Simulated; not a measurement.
# F12Br4, r2SCAN: a self-consistent calculation at fixed positions

Program: an electronic-structure code (development build), plane waves with its own PAW datasets. The cell is a slab in vacuum. It was generated, and needn't be a real material.

## Input

Lengths are in Å, energies in eV and positions fractional. Keys for the starting density, mixing and convergence are left out.

```yaml
crystal:
  lattice:
    - [6.650194, 0.0, 0.0]
    - [-0.019498, -5.330297, 0.0]
    - [0.0, 0.0, 16.942508]
  atoms:
    - { symbol: F, position: [0.070514, 0.042786, 0.058089] }
    - { symbol: F, position: [0.055262, 0.518154, 0.273147] }
    - { symbol: F, position: [0.526839, 0.517669, 0.159705] }
    - { symbol: F, position: [0.536856, 0.973552, 0.379904] }
    - { symbol: F, position: [0.791172, 0.48382, 0.03072] }
    - { symbol: F, position: [0.818031, 0.978093, 0.236833] }
    - { symbol: F, position: [0.26964, 0.978426, 0.183149] }
    - { symbol: F, position: [0.307858, 0.540537, 0.396548] }
    - { symbol: F, position: [0.697115, 0.001999, 0.104419] }
    - { symbol: F, position: [0.706782, 0.520982, 0.31756] }
    - { symbol: F, position: [0.166756, 0.48095, 0.106894] }
    - { symbol: F, position: [0.218288, 0.030768, 0.327616] }
    - { symbol: Br, position: [0.940862, 0.984743, 0.151496] }
    - { symbol: Br, position: [0.894667, 0.495372, 0.365995] }
    - { symbol: Br, position: [0.439749, 0.496512, 0.070252] }
    - { symbol: Br, position: [0.416318, 0.979738, 0.289584] }
kpoints:
  mp_grid: { grid: [3, 4, 1], shift: [0.0, 0.0, 0.0] }
magnetization:
  spin_polarized: false
scf:
  occupations: { method: fermi_dirac, width: 0.0102 }
  lower_state_search: "off"
hamiltonian:
  pseudopotentials: { kind: paw }
  xc: r2scan
basis:
  ecutwfc: 500
```

## Result

- Free energy: -20859.8533 eV per cell, -1303.7408 eV per atom (its zero depends on the PAW datasets)
- Energy extrapolated to zero smearing: -20859.8532 eV per cell
- Valence electrons: 112
- k-points at the start of the run: 7
- Spin: not polarised

Electrons near each atom are the smooth valence density's integral over a sphere (radii in Å: F 0.96, Br 1.40). The spheres may overlap, only waves up to 11 Å⁻¹ are summed, and the values aren't ionic charges.

| Atom | Electrons |
|---|---|
| F 1 | 6.70 |
| F 2 | 6.59 |
| F 3 | 6.79 |
| F 4 | 6.75 |
| F 5 | 6.53 |
| F 6 | 6.85 |
| F 7 | 6.67 |
| F 8 | 6.56 |
| F 9 | 6.68 |
| F 10 | 6.93 |
| F 11 | 6.60 |
| F 12 | 6.96 |
| Br 13 | 7.36 |
| Br 14 | 7.57 |
| Br 15 | 6.76 |
| Br 16 | 8.22 |

Long-wave Fourier components of the smooth valence density, as its integral over the cell times exp(-iG·r), in electrons:

| h k l | d, Å | Re | Im |
|---|---|---|---|
| 0 0 1 | 16.942 | 17.7 | -79.6 |
| 0 0 2 | 8.471 | -15.8 | -8.20 |
| 1 0 0 | 6.650 | 0.93 | -2.04 |
| 1 0 1 | 6.190 | 4.31 | 5.19 |
| 1 0 -1 | 6.190 | 10.6 | 5.51 |
| 0 0 3 | 5.647 | 14.9 | -22.3 |
| 0 1 0 | 5.330 | -0.23 | 3.16 |
| 1 0 2 | 5.231 | 1.52 | -3.58 |
| 1 0 -2 | 5.231 | -3.04 | 8.17 |
| 0 1 1 | 5.085 | 4.77 | -8.55 |
| 0 1 -1 | 5.085 | -3.06 | 0.52 |
| 0 1 2 | 4.511 | -13.8 | -10.3 |
| 0 1 -2 | 4.511 | -7.73 | 1.50 |
| 1 0 3 | 4.305 | -1.17 | 9.96 |

This state isn't known to be the ground state.
